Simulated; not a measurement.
# As2Pt2La2, r2SCAN: a self-consistent calculation at fixed positions

Program: an electronic-structure code (development build), plane waves with its own PAW datasets. The cell is a known structure type with other elements put in, at an estimated volume, with no exact symmetry. It was generated, and needn't be a real material.

## Input

Lengths are in Å, energies in eV and positions fractional. Keys for the starting density, mixing and convergence are left out.

```yaml
crystal:
  lattice:
    - [0.01148949, 4.18568295, -0.08766016]
    - [4.1891917, 0.01148949, -0.11521529]
    - [2.30603385, 2.2550841, -7.2762815]
  atoms:
    - { symbol: As, position: [0.011969, 0.990736, 0.005098] }
    - { symbol: As, position: [0.793106, 0.248561, 0.504434] }
    - { symbol: Pt, position: [0.150108, 0.183939, 0.674997] }
    - { symbol: Pt, position: [0.94274, 0.43248, 0.153954] }
    - { symbol: La, position: [0.575862, 0.570078, 0.833152] }
    - { symbol: La, position: [0.300603, 0.840088, 0.344843] }
kpoints:
  mp_grid: { grid: [5, 5, 3], shift: [0.0, 0.5, 0.5] }
magnetization:
  spin_polarized: false
scf:
  occupations: { method: fermi_dirac }
  lower_state_search: "off"
hamiltonian:
  pseudopotentials: { kind: paw }
  xc: r2scan
basis:
  ecutwfc: 500
```

## Result

- Free energy: -47339.6247 eV per cell, -7889.9374 eV per atom (its zero depends on the PAW datasets)
- Energy extrapolated to zero smearing: -47339.5856 eV per cell
- Valence electrons: 88
- k-points at the start of the run: 38
- Spin: not polarised

Electrons near each atom are the smooth valence density's integral over a sphere (radii in Å: As 1.40, Pt 1.40, La 1.40). The spheres may overlap, only waves up to 11 Å⁻¹ are summed, and the values aren't ionic charges.

| Atom | Electrons |
|---|---|
| As 1 | 14.79 |
| As 2 | 14.66 |
| Pt 3 | 17.42 |
| Pt 4 | 17.40 |
| La 5 | 8.27 |
| La 6 | 8.26 |

Long-wave Fourier components of the smooth valence density, as the integral over the cell of the density times exp(-iG·r), in electrons:

| h k l | d, Å | Re | Im |
|---|---|---|---|
| 0 0 1 | 7.162 | 1.31 | 1.41 |
| 0 1 1 | 4.078 | 6.52 | 20.7 |
| 1 0 1 | 4.062 | 16.8 | -6.84 |
| 1 0 0 | 3.970 | 28.3 | 1.44 |
| 0 1 0 | 3.957 | 2.87 | -21.4 |
| 0 0 2 | 3.581 | 6.00 | -13.9 |
| 0 1 2 | 3.238 | -6.06 | -0.17 |
| 1 0 2 | 3.215 | 6.83 | -7.23 |
| 1 0 -1 | 3.082 | 3.24 | 3.99 |
| 0 1 -1 | 3.063 | -7.78 | 4.81 |
| 1 1 1 | 2.964 | 0.52 | 3.88 |
| 1 -1 0 | 2.953 | 0.18 | 3.35 |
| 1 1 2 | 2.808 | 13.5 | 21.3 |
| 1 -1 -1 | 2.739 | 13.9 | -26.0 |

This state isn't known to be the ground state.
